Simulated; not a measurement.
# Tm2Cs2Se5SZn2, r2SCAN: a self-consistent calculation at fixed positions

Program: an electronic-structure code (development build), plane waves with its own PAW datasets. The cell is a crystal's, with a point defect. It was generated, and needn't be a real material.

## Input

Lengths are in Å, energies in eV and positions fractional. Keys for the starting density, mixing and convergence are left out.

```yaml
crystal:
  lattice:
    - [4.0189, 0.078646, 0.020592]
    - [1.857821, -7.971111, 0.120574]
    - [-0.054281, 0.150772, -10.578269]
  atoms:
    - { symbol: Tm, position: [0.943563, 0.0339, 0.997174] }
    - { symbol: Tm, position: [0.990541, 0.997226, 0.506519] }
    - { symbol: Cs, position: [0.791322, 0.547961, 0.762026] }
    - { symbol: Cs, position: [0.268973, 0.489083, 0.236712] }
    - { symbol: Se, position: [0.345595, 0.23347, 0.959574] }
    - { symbol: Se, position: [0.600085, 0.783337, 0.451925] }
    - { symbol: S, position: [0.614967, 0.762997, 0.058267] }
    - { symbol: Se, position: [0.356511, 0.217572, 0.571112] }
    - { symbol: Se, position: [0.107902, 0.910132, 0.768427] }
    - { symbol: Se, position: [0.98791, 0.08812, 0.271734] }
    - { symbol: Zn, position: [0.414386, 0.092007, 0.739021] }
    - { symbol: Zn, position: [0.516042, 0.925407, 0.221567] }
kpoints:
  mp_grid: { grid: [5, 3, 2], shift: [0.0, 0.5, 0.5] }
magnetization:
  spin_polarized: false
scf:
  occupations: { method: gaussian, width: 0.2918 }
  lower_state_search: standard
hamiltonian:
  pseudopotentials: { kind: paw }
  xc: r2scan
total_charge: -1
basis:
  ecutwfc: 500
```

## Result

- Free energy: -72171.7415 eV per cell, -6014.3118 eV per atom (its zero depends on the PAW datasets)
- Energy extrapolated to zero smearing: -72171.3635 eV per cell
- Valence electrons: 175
- k-points at the start of the run: 15
- Spin: not polarised

Electrons near each atom are the smooth valence density's integral over a sphere (radii in Å: Tm 1.40, Cs 1.40, Se 1.40, S 1.32, Zn 1.40). The spheres may overlap, only waves up to 11 Å⁻¹ are summed, and the values aren't ionic charges.

| Atom | Electrons |
|---|---|
| Tm 1 | 21.02 |
| Tm 2 | 21.06 |
| Cs 3 | 6.71 |
| Cs 4 | 6.71 |
| Se 5 | 15.32 |
| Se 6 | 15.21 |
| S 7 | 5.44 |
| Se 8 | 15.47 |
| Se 9 | 15.41 |
| Se 10 | 15.31 |
| Zn 11 | 11.95 |
| Zn 12 | 11.58 |

Long-wave Fourier components of the smooth valence density, as its integral over the cell times exp(-iG·r), in electrons:

| h k l | d, Å | Re | Im |
|---|---|---|---|
| 0 0 1 | 10.575 | -6.24 | 5.42 |
| 0 1 0 | 8.004 | 81.1 | -12.9 |
| 0 1 -1 | 6.471 | -13.4 | -13.1 |
| 0 1 1 | 6.296 | 4.58 | -9.85 |
| 0 0 2 | 5.287 | 16.8 | 1.58 |
| 0 1 -2 | 4.470 | 21.6 | -10.2 |
| 0 1 2 | 4.355 | 6.54 | -9.05 |
| 0 2 0 | 4.002 | 23.6 | -11.6 |
| 1 0 0 | 3.932 | 12.1 | -14.2 |
| 1 1 0 | 3.861 | 4.25 | -5.10 |
| 0 2 -1 | 3.778 | 4.34 | -0.68 |
| 0 2 1 | 3.708 | 6.83 | -10.5 |
| 1 0 -1 | 3.690 | -11.2 | -1.36 |
| 1 0 1 | 3.681 | 20.2 | -1.45 |

This state isn't known to be the ground state.
